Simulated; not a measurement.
# SnNa4P2, PBE: a self-consistent calculation at fixed positions

Program: an electronic-structure code (development build), plane waves with its own PAW datasets. The cell is a known structure type with other elements put in, at an estimated volume. It was generated, and needn't be a real material.

## Input

Lengths are in Å, energies in eV and positions fractional. Keys for the starting density, mixing and convergence are left out.

```yaml
crystal:
  lattice:
    - [2.830326, 4.902269, 0.0]
    - [-2.830326, 4.902269, 0.0]
    - [-2.830326, 1.634086, 8.962455]
  atoms:
    - { symbol: Sn, position: [0.0, 0.0, 0.0] }
    - { symbol: Na, position: [0.3921, 0.2158, 0.1763] }
    - { symbol: Na, position: [0.6079, 0.7842, 0.8237] }
    - { symbol: P, position: [0.0884, 0.8232, 0.2652] }
    - { symbol: P, position: [0.9116, 0.1768, 0.7348] }
    - { symbol: Na, position: [0.208, 0.584, 0.624] }
    - { symbol: Na, position: [0.792, 0.416, 0.376] }
kpoints:
  mp_grid: { grid: [4, 4, 2], shift: [0.0, 0.5, 0.0] }
magnetization:
  spin_polarized: false
scf:
  occupations: { method: fermi_dirac, width: 0.0255 }
  lower_state_search: "off"
hamiltonian:
  pseudopotentials: { kind: paw }
  xc: pbe
basis:
  ecutwfc: 420
```

## Result

- Free energy: -13481.3770 eV per cell, -1925.9110 eV per atom (its zero depends on the PAW datasets)
- Energy extrapolated to zero smearing: -13481.3695 eV per cell
- Valence electrons: 60
- k-points at the start of the run: 12
- Spin: not polarised

Electrons near each atom are the smooth valence density's integral over a sphere (radii in Å: Sn 1.40, Na 1.40, P 1.39). The spheres may overlap, only waves up to 11 Å⁻¹ are summed, and the values aren't ionic charges.

| Atom | Electrons |
|---|---|
| Sn 1 | 12.33 |
| Na 2 | 8.15 |
| Na 3 | 8.15 |
| P 4 | 4.30 |
| P 5 | 4.30 |
| Na 6 | 8.14 |
| Na 7 | 8.14 |

Long-wave Fourier components of the smooth valence density, as its integral over the cell times exp(-iG·r), in electrons:

| h k l | d, Å | Re | Im |
|---|---|---|---|
| 0 0 1 | 8.963 | 7.62 | 0.00 |
| 0 1 1 | 4.823 | 8.99 | 0.00 |
| 1 0 0 | 4.823 | 8.98 | 0.00 |
| 1 1 0 | 4.823 | 8.98 | 0.00 |
| 0 1 0 | 4.606 | 3.87 | 0.00 |
| 1 1 1 | 4.606 | 3.87 | 0.00 |
| 1 0 -1 | 4.606 | 3.87 | 0.00 |
| 0 0 2 | 4.481 | -4.77 | 0.00 |
| 0 1 2 | 3.961 | 0.33 | 0.00 |
| 1 0 1 | 3.961 | 0.33 | 0.00 |
| 1 1 -1 | 3.961 | 0.33 | 0.00 |
| 0 1 -1 | 3.623 | 32.1 | 0.00 |
| 1 1 2 | 3.623 | 32.0 | 0.00 |
| 1 0 -2 | 3.623 | 32.0 | 0.00 |

This state isn't known to be the ground state.
